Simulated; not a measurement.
# IrRb2Cl6, a composed functional: a self-consistent calculation at fixed positions

Program: an electronic-structure code (development build), plane waves with its own PAW datasets. The cell is a known structure type with other elements put in, then strained and with its atoms displaced. It was generated, and needn't be a real material.

## Input

Lengths are in Å, energies in eV and positions fractional. Keys for the starting density, mixing and convergence are left out.

```yaml
crystal:
  lattice:
    - [-0.196846, 4.921532, 5.014483]
    - [4.65001, -0.018176, 4.835814]
    - [4.880591, 4.973443, -0.248757]
  atoms:
    - { symbol: Ir, position: [0.980088, 0.037076, 0.962789] }
    - { symbol: Rb, position: [0.27846, 0.244427, 0.254038] }
    - { symbol: Rb, position: [0.767467, 0.698634, 0.743279] }
    - { symbol: Cl, position: [0.755519, 0.240963, 0.245642] }
    - { symbol: Cl, position: [0.234949, 0.763755, 0.22938] }
    - { symbol: Cl, position: [0.258093, 0.748556, 0.732592] }
    - { symbol: Cl, position: [0.760803, 0.239814, 0.770855] }
    - { symbol: Cl, position: [0.257348, 0.245719, 0.774409] }
    - { symbol: Cl, position: [0.756409, 0.783195, 0.227391] }
kpoints:
  mp_grid: { grid: [3, 3, 3], shift: [0.5, 0.5, 0.0] }
magnetization:
  spin_polarized: false
scf:
  occupations: { method: fermi_dirac }
  lower_state_search: "off"
hamiltonian:
  pseudopotentials: { kind: paw }
  xc:
    exchange: { pbe: { weight: 1.0, kappa: 1.249, mu: 0.1864 } }
    correlation: pbesol
basis:
  ecutwfc: 420
```

## Result

- Free energy: -24896.8150 eV per cell, -2766.3128 eV per atom (its zero depends on the PAW datasets)
- Energy extrapolated to zero smearing: -24896.7064 eV per cell
- Valence electrons: 77
- k-points at the start of the run: 14
- Spin: not polarised

Electrons near each atom are the smooth valence density's integral over a sphere (radii in Å: Ir 1.40, Rb 1.40, Cl 1.28). The spheres may overlap, only waves up to 11 Å⁻¹ are summed, and the values aren't ionic charges.

| Atom | Electrons |
|---|---|
| Ir 1 | 16.03 |
| Rb 2 | 7.46 |
| Rb 3 | 7.47 |
| Cl 4 | 6.20 |
| Cl 5 | 6.18 |
| Cl 6 | 6.15 |
| Cl 7 | 6.53 |
| Cl 8 | 6.17 |
| Cl 9 | 6.20 |

Long-wave Fourier components of the smooth valence density, as its integral over the cell times exp(-iG·r), in electrons:

| h k l | d, Å | Re | Im |
|---|---|---|---|
| 0 0 1 | 5.923 | 16.4 | 3.17 |
| 1 0 0 | 5.842 | 14.6 | 1.72 |
| 0 1 0 | 5.566 | 14.4 | -3.59 |
| 1 1 1 | 5.541 | 18.0 | 1.82 |
| 1 1 0 | 5.035 | 11.9 | -0.55 |
| 1 0 1 | 4.956 | 11.0 | 6.17 |
| 0 1 1 | 4.850 | 11.8 | -4.60 |
| 1 0 -1 | 3.654 | 12.9 | -1.40 |
| 0 1 -1 | 3.556 | 11.7 | -2.93 |
| 2 1 1 | 3.508 | 12.2 | 3.40 |
| 1 1 2 | 3.477 | 11.6 | 2.20 |
| 1 -1 0 | 3.456 | 11.2 | 1.64 |
| 1 2 1 | 3.352 | 11.5 | 1.84 |
| 1 1 -1 | 3.111 | 6.75 | -3.17 |

This state isn't known to be the ground state.
